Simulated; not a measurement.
# Mn2Ni2Li2O8, PBE +U: a self-consistent calculation at fixed positions

Program: an electronic-structure code (development build), plane waves with its own PAW datasets. The cell is a known structure type with other elements put in, at an estimated volume. It was generated, and needn't be a real material.

## Input

Lengths are in Å, energies in eV and positions fractional. Keys for the starting density, mixing and convergence are left out.

```yaml
crystal:
  lattice:
    - [0.0, 5.79539344, 0.0]
    - [5.63779049, 0.0, 0.0]
    - [2.81889575, 2.89769723, -4.36400076]
  atoms:
    - { symbol: Mn, position: [0.637, 0.387, 0.226] }
    - { symbol: Mn, position: [0.363, 0.613, 0.774] }
    - { symbol: Ni, position: [0.0, 0.0, 0.0] }
    - { symbol: Ni, position: [0.5, 0.0, 0.0] }
    - { symbol: Li, position: [0.0, 0.0, 0.5] }
    - { symbol: Li, position: [0.0, 0.5, 0.5] }
    - { symbol: O, position: [0.285, 0.275, 0.45] }
    - { symbol: O, position: [0.765, 0.275, 0.45] }
    - { symbol: O, position: [0.715, 0.725, 0.55] }
    - { symbol: O, position: [0.235, 0.725, 0.55] }
    - { symbol: O, position: [0.25, 0.23, 0.0] }
    - { symbol: O, position: [0.25, 0.77, 0.0] }
    - { symbol: O, position: [0.75, 0.23, 0.0] }
    - { symbol: O, position: [0.75, 0.77, 0.0] }
kpoints:
  mp_grid: { grid: [4, 4, 4], shift: [0.0, 0.0, 0.0] }
magnetization:
  spin_polarized: true
scf:
  occupations: { method: fermi_dirac }
hamiltonian:
  pseudopotentials: { kind: paw }
  xc: pbe
  hubbard:
    projectors: all-electron-ortho-atomic
    sites:
      - { species: Mn, l: d, u_eff: 4.68 }
      - { species: Ni, l: d, u_eff: 4.65 }
basis:
  ecutwfc: 420
```

## Result

- Free energy: -24414.2422 eV per cell, -1743.8744 eV per atom (its zero depends on the PAW datasets)
- Energy extrapolated to zero smearing: -24414.1975 eV per cell
- Valence electrons: 120
- k-points at the start of the run: 36 (the crystal's symmetry wasn't imposed)
- Spin: collinear
- Total spin moment of the cell: about 8.0 μB

Electrons near each atom are the smooth valence density's integral over a sphere (radii in Å: Mn 1.40, Ni 1.38, Li 1.40, O 0.95). The spheres may overlap, only waves up to 11 Å⁻¹ are summed, and the values aren't ionic charges. The spin moments are the program's own, from other spheres that don't overlap.

| Atom | Electrons | Spin moment, μB |
|---|---|---|
| Mn 1 | 16.35 | 2.23 |
| Mn 2 | 16.35 | 2.23 |
| Ni 3 | 17.84 | 1.51 |
| Ni 4 | 17.84 | 1.51 |
| Li 5 | 3.29 | 0.00 |
| Li 6 | 3.29 | 0.00 |
| O 7 | 5.66 | -0.09 |
| O 8 | 5.66 | -0.09 |
| O 9 | 5.66 | -0.09 |
| O 10 | 5.66 | -0.09 |
| O 11 | 5.72 | -0.08 |
| O 12 | 5.72 | -0.08 |
| O 13 | 5.72 | -0.08 |
| O 14 | 5.72 | -0.08 |

Long-wave Fourier components of the smooth valence density, as its integral over the cell times exp(-iG·r), in electrons:

| h k l | d, Å | Re | Im |
|---|---|---|---|
| 1 0 1 | 4.828 | 13.0 | 0.00 |
| 1 0 0 | 4.828 | -13.0 | 0.00 |
| 0 1 1 | 4.736 | 11.8 | 0.00 |
| 0 1 0 | 4.736 | 11.8 | 0.00 |
| 0 0 1 | 4.364 | 30.7 | 0.00 |
| 1 1 2 | 2.965 | -20.1 | 0.00 |
| 1 -1 -1 | 2.965 | 20.1 | 0.00 |
| 1 -1 1 | 2.965 | -20.1 | 0.00 |
| 1 1 0 | 2.965 | 20.1 | 0.00 |
| 2 0 1 | 2.898 | 2.67 | 0.00 |
| 0 2 1 | 2.819 | 42.1 | 0.00 |
| 1 0 2 | 2.600 | 18.2 | 0.00 |
| 1 0 -1 | 2.600 | -18.2 | 0.00 |
| 0 1 2 | 2.585 | 44.2 | 0.00 |

This state isn't known to be the ground state.
